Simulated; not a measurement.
# TeS4Cu2Br, LDA: a self-consistent calculation at fixed positions

Program: an electronic-structure code (development build), plane waves with its own PAW datasets. The cell is a known structure type with other elements put in, at an estimated volume. It was generated, and needn't be a real material.

## Input

Lengths are in Å, energies in eV and positions fractional. Keys for the starting density, mixing and convergence are left out.

```yaml
crystal:
  lattice:
    - [0.0, 5.7694124, 0.0]
    - [5.7694124, 0.0, 0.0]
    - [2.8847062, 2.8847062, -5.7037732]
  atoms:
    - { symbol: Te, position: [0.0, 0.0, 0.0] }
    - { symbol: S, position: [0.387, 0.387, 0.736] }
    - { symbol: S, position: [0.613, 0.123, 0.264] }
    - { symbol: S, position: [0.877, 0.877, 0.736] }
    - { symbol: S, position: [0.123, 0.613, 0.264] }
    - { symbol: Cu, position: [0.75, 0.25, 0.5], spin: 1, spin_axis: [0.74, -0.57097, -0.35552] }
    - { symbol: Cu, position: [0.25, 0.75, 0.5], spin: 1, spin_axis: [-0.24429, -0.85835, -0.45117] }
    - { symbol: Br, position: [0.5, 0.5, 0.0] }
kpoints:
  mp_grid: { grid: [4, 4, 3], shift: [0.0, 0.0, 0.0] }
magnetization:
  noncollinear: true
  spin_orbit: false
scf:
  occupations: { method: fermi_dirac }
hamiltonian:
  pseudopotentials: { kind: paw }
  xc: lda
basis:
  ecutwfc: 420
```

## Result

- Free energy: -26107.1037 eV per cell, -3263.3880 eV per atom (its zero depends on the PAW datasets)
- Energy extrapolated to zero smearing: -26107.0044 eV per cell
- Valence electrons: 85
- k-points at the start of the run: 17
- Spin: spinor wavefunctions, with every site's spin moment under 0.01 μB

Electrons near each atom are the smooth valence density's integral over a sphere (radii in Å: Te 1.40, S 1.32, Cu 1.40, Br 1.40). The spheres may overlap, only waves up to 11 Å⁻¹ are summed, and the values aren't ionic charges.

| Atom | Electrons |
|---|---|
| Te 1 | 13.98 |
| S 2 | 5.21 |
| S 3 | 5.21 |
| S 4 | 5.21 |
| S 5 | 5.21 |
| Cu 6 | 18.36 |
| Cu 7 | 18.36 |
| Br 8 | 6.08 |

Long-wave Fourier components of the smooth valence density, as its integral over the cell times exp(-iG·r), in electrons:

| h k l | d, Å | Re | Im |
|---|---|---|---|
| 0 0 1 | 5.704 | -17.9 | 0.00 |
| 0 1 0 | 5.148 | 7.39 | 0.00 |
| 0 1 1 | 5.148 | 7.39 | 0.00 |
| 1 0 0 | 5.148 | 7.39 | 0.00 |
| 1 0 1 | 5.148 | 7.39 | 0.00 |
| 1 1 1 | 4.080 | -16.8 | 0.00 |
| 1 -1 0 | 4.080 | -16.8 | 0.00 |
| 1 1 0 | 3.318 | 43.6 | 11.9 |
| 1 1 2 | 3.318 | 43.6 | -11.9 |
| 1 -1 1 | 3.318 | 43.6 | 11.9 |
| 1 -1 -1 | 3.318 | 43.6 | -11.9 |
| 0 1 2 | 3.175 | 6.89 | 0.00 |
| 0 1 -1 | 3.175 | 6.88 | 0.00 |
| 1 0 2 | 3.175 | 6.89 | 0.00 |

This state isn't known to be the ground state.
